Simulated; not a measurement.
# SnMnPd2, LDA: a self-consistent calculation at fixed positions

Program: an electronic-structure code (development build), plane waves with its own PAW datasets. The cell is strained, with displaced atoms. It was generated, and needn't be a real material.

## Input

Lengths are in Å, energies in eV and positions fractional. Keys for the starting density, mixing and convergence are left out.

```yaml
crystal:
  lattice:
    - [-0.038403, 3.309785, 3.107756]
    - [3.21877, -0.081892, 3.151245]
    - [3.191582, 3.326086, -0.054704]
  atoms:
    - { symbol: Sn, position: [0.484247, 0.495273, 0.50318] }
    - { symbol: Mn, position: [0.992249, 0.007336, 0.991926], spin: 4.5, spin_axis: [1.0, 0.0, 0.0] }
    - { symbol: Pd, position: [0.21791, 0.266089, 0.255786], spin: 1, spin_axis: [-0.5, 0.86602, 0.0] }
    - { symbol: Pd, position: [0.811648, 0.771503, 0.73024], spin: 1, spin_axis: [-0.49999, -0.86603, 0.0] }
kpoints:
  mp_grid: { grid: [5, 5, 5], shift: [0.5, 0.5, 0.0] }
magnetization:
  noncollinear: true
  spin_orbit: false
scf:
  occupations: { method: fermi_dirac, width: 0.0336 }
hamiltonian:
  pseudopotentials: { kind: paw }
  xc: lda
basis:
  ecutwfc: 420
```

## Result

- Free energy: -23410.5414 eV per cell, -5852.6353 eV per atom (its zero depends on the PAW datasets)
- Energy extrapolated to zero smearing: -23410.5381 eV per cell
- Valence electrons: 65
- k-points at the start of the run: 63
- Spin: spinor wavefunctions
- Total spin moment of the cell: about (4.1, 0.0, 0.0) μB

Electrons near each atom are the smooth valence density's integral over a sphere (radii in Å: Sn 1.40, Mn 1.40, Pd 1.40). The spheres may overlap, only waves up to 11 Å⁻¹ are summed, and the values aren't ionic charges. The spin moments are the program's own, under a smooth weight round each atom that overlaps its neighbours', so an atom can show some of a neighbour's spin and they needn't add up to the total.

| Atom | Electrons | Spin moment (x, y, z), μB |
|---|---|---|
| Sn 1 | 12.37 | -0.03, 0.00, 0.00 |
| Mn 2 | 14.13 | 3.59, 0.00, 0.00 |
| Pd 3 | 17.34 | 0.09, 0.00, 0.00 |
| Pd 4 | 17.40 | 0.12, 0.00, 0.00 |

Long-wave Fourier components of the smooth valence density, as its integral over the cell times exp(-iG·r), in electrons:

| h k l | d, Å | Re | Im |
|---|---|---|---|
| 0 1 0 | 3.802 | 2.44 | -0.88 |
| 0 0 1 | 3.762 | -0.19 | 0.69 |
| 1 0 0 | 3.736 | 9.87 | -1.11 |
| 1 1 1 | 3.679 | -4.00 | 0.62 |
| 1 0 1 | 3.357 | -4.83 | 3.04 |
| 0 1 1 | 3.224 | -5.07 | 1.97 |
| 1 1 0 | 3.156 | -3.46 | 5.99 |
| 1 -1 0 | 2.349 | 32.6 | 1.70 |
| 0 1 -1 | 2.335 | 32.7 | -3.44 |
| 1 1 2 | 2.302 | 32.2 | -0.73 |
| 2 1 1 | 2.265 | 28.9 | -1.78 |
| 1 0 -1 | 2.260 | 30.5 | -1.52 |
| 1 2 1 | 2.251 | 30.5 | -3.84 |
| 1 -1 1 | 2.033 | 5.26 | 1.06 |

This state isn't known to be the ground state.
